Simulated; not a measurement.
# BaSnAg2Se4, r2SCAN with spin-orbit coupling: a self-consistent calculation at fixed positions

Program: an electronic-structure code (development build), plane waves with its own PAW datasets. The cell matches entry 4000566 of the Crystallography Open Database, at 0.994 times its volume per atom.

## Input

Lengths are in Å, energies in eV and positions fractional. Keys for the starting density, mixing and convergence are left out.

```yaml
crystal:
  lattice:
    - [-3.550084, 3.741673, 4.159826]
    - [3.550084, -3.741673, 4.159826]
    - [3.550084, 3.741673, -4.159826]
  atoms:
    - { symbol: Ba, position: [0.0, 0.0, 0.0] }
    - { symbol: Sn, position: [0.5, 0.5, 0.0] }
    - { symbol: Ag, position: [0.69269, 0.19269, 0.5] }
    - { symbol: Ag, position: [0.30731, 0.80731, 0.5] }
    - { symbol: Se, position: [0.52386, 0.53313, 0.40103] }
    - { symbol: Se, position: [0.1321, 0.12283, 0.59897] }
    - { symbol: Se, position: [0.47614, 0.87717, 0.00927] }
    - { symbol: Se, position: [0.8679, 0.46687, 0.99073] }
kpoints:
  mp_grid: { grid: [3, 4, 4], shift: [0.0, 0.5, 0.5] }
magnetization:
  noncollinear: true
  spin_orbit: true
scf:
  occupations: { method: methfessel_paxton, width: 0.0281 }
hamiltonian:
  pseudopotentials: { kind: paw_fr }
  xc: r2scan
total_charge: -2
basis:
  ecutwfc: 500
```

## Result

- Free energy: -49057.5541 eV per cell, -6132.1943 eV per atom (its zero depends on the PAW datasets)
- Energy extrapolated to zero smearing: -49057.5541 eV per cell
- Valence electrons: 128
- k-points at the start of the run: 24
- Spin: spinor wavefunctions, with every site's spin moment under 0.01 μB

Electrons near each atom are the smooth valence density's integral over a sphere (radii in Å: Ba 1.40, Sn 1.40, Ag 1.40, Se 1.40). The spheres may overlap, only waves up to 11 Å⁻¹ are summed, and the values aren't ionic charges.

| Atom | Electrons |
|---|---|
| Ba 1 | 7.38 |
| Sn 2 | 12.58 |
| Ag 3 | 18.12 |
| Ag 4 | 18.12 |
| Se 5 | 15.24 |
| Se 6 | 15.24 |
| Se 7 | 15.24 |
| Se 8 | 15.24 |

Long-wave Fourier components of the smooth valence density, as its integral over the cell times exp(-iG·r), in electrons:

| h k l | d, Å | Re | Im |
|---|---|---|---|
| 0 1 -1 | 5.564 | -25.4 | 0.00 |
| 1 0 0 | 5.564 | -25.4 | 0.00 |
| 1 0 -1 | 5.401 | -0.40 | 0.00 |
| 0 1 0 | 5.401 | -0.40 | 0.00 |
| 0 0 1 | 5.151 | -9.76 | 0.00 |
| 1 -1 0 | 5.151 | -9.76 | 0.00 |
| 1 1 -1 | 4.160 | -36.2 | 0.00 |
| 1 -1 1 | 3.742 | 4.58 | 0.00 |
| 1 -1 -1 | 3.550 | 0.93 | 0.00 |
| 1 1 -2 | 3.236 | 30.1 | -34.5 |
| 0 2 -1 | 3.236 | 30.1 | 34.5 |
| 1 1 0 | 3.236 | 30.1 | -34.5 |
| 2 0 -1 | 3.236 | 30.1 | 34.5 |
| 0 1 -2 | 3.076 | 8.87 | 23.7 |

This state isn't known to be the ground state.
